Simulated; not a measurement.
# La3Te3, r2SCAN: a self-consistent calculation at fixed positions

Program: an electronic-structure code (development build), plane waves with its own PAW datasets. The cell is a slab in vacuum. It was generated, and needn't be a real material.

## Input

Lengths are in Å, energies in eV and positions fractional. Keys for the starting density, mixing and convergence are left out.

```yaml
crystal:
  lattice:
    - [4.746401, 0.0, 0.0]
    - [2.356707, -4.12444, 0.0]
    - [0.0, 0.0, 26.25263134]
  atoms:
    - { symbol: La, position: [0.048494, 0.048281, 0.32377707] }
    - { symbol: La, position: [0.504898, 0.38264, 0.46149873] }
    - { symbol: La, position: [0.708406, 0.8498, 0.59960515] }
    - { symbol: Te, position: [0.656643, 0.804265, 0.38224076] }
    - { symbol: Te, position: [0.169131, 0.066938, 0.53430703] }
    - { symbol: Te, position: [0.443944, 0.365807, 0.67622293] }
kpoints:
  mp_grid: { grid: [5, 5, 1], shift: [0.0, 0.5, 0.0] }
magnetization:
  spin_polarized: false
scf:
  occupations: { method: gaussian, width: 0.0277 }
  lower_state_search: "off"
hamiltonian:
  pseudopotentials: { kind: paw }
  xc: r2scan
efield:
  axis: 3
  dipole_correction: true
basis:
  ecutwfc: 500
```

## Result

- Free energy: -39785.0650 eV per cell, -6630.8442 eV per atom (its zero depends on the PAW datasets)
- Energy extrapolated to zero smearing: -39785.0635 eV per cell
- Valence electrons: 81
- k-points at the start of the run: 13
- Spin: not polarised

Electrons near each atom are the smooth valence density's integral over a sphere (radii in Å: La 1.40, Te 1.40). The spheres may overlap, only waves up to 11 Å⁻¹ are summed, and the values aren't ionic charges.

| Atom | Electrons |
|---|---|
| La 1 | 8.17 |
| La 2 | 8.14 |
| La 3 | 8.21 |
| Te 4 | 14.27 |
| Te 5 | 14.30 |
| Te 6 | 14.09 |

Long-wave Fourier components of the smooth valence density, as its integral over the cell times exp(-iG·r), in electrons:

| h k l | d, Å | Re | Im |
|---|---|---|---|
| 0 0 1 | 26.253 | -58.4 | 1.01 |
| 0 0 2 | 13.126 | 12.3 | -0.17 |
| 0 0 3 | 8.751 | 17.0 | -1.26 |
| 0 0 4 | 6.563 | -13.2 | -0.77 |
| 0 0 5 | 5.250 | -5.32 | 7.92 |
| 0 0 6 | 4.375 | 13.2 | -15.5 |
| 0 1 0 | 4.124 | 11.7 | -3.58 |
| 1 0 0 | 4.121 | -14.0 | -0.39 |
| 1 1 0 | 4.107 | -2.24 | -0.94 |
| 0 1 1 | 4.074 | -0.05 | -7.86 |
| 0 1 -1 | 4.074 | -22.0 | 10.5 |
| 1 0 1 | 4.071 | 16.2 | -8.08 |
| 1 0 -1 | 4.071 | 1.24 | 9.25 |
| 1 1 1 | 4.058 | -9.03 | 7.77 |

This state isn't known to be the ground state.
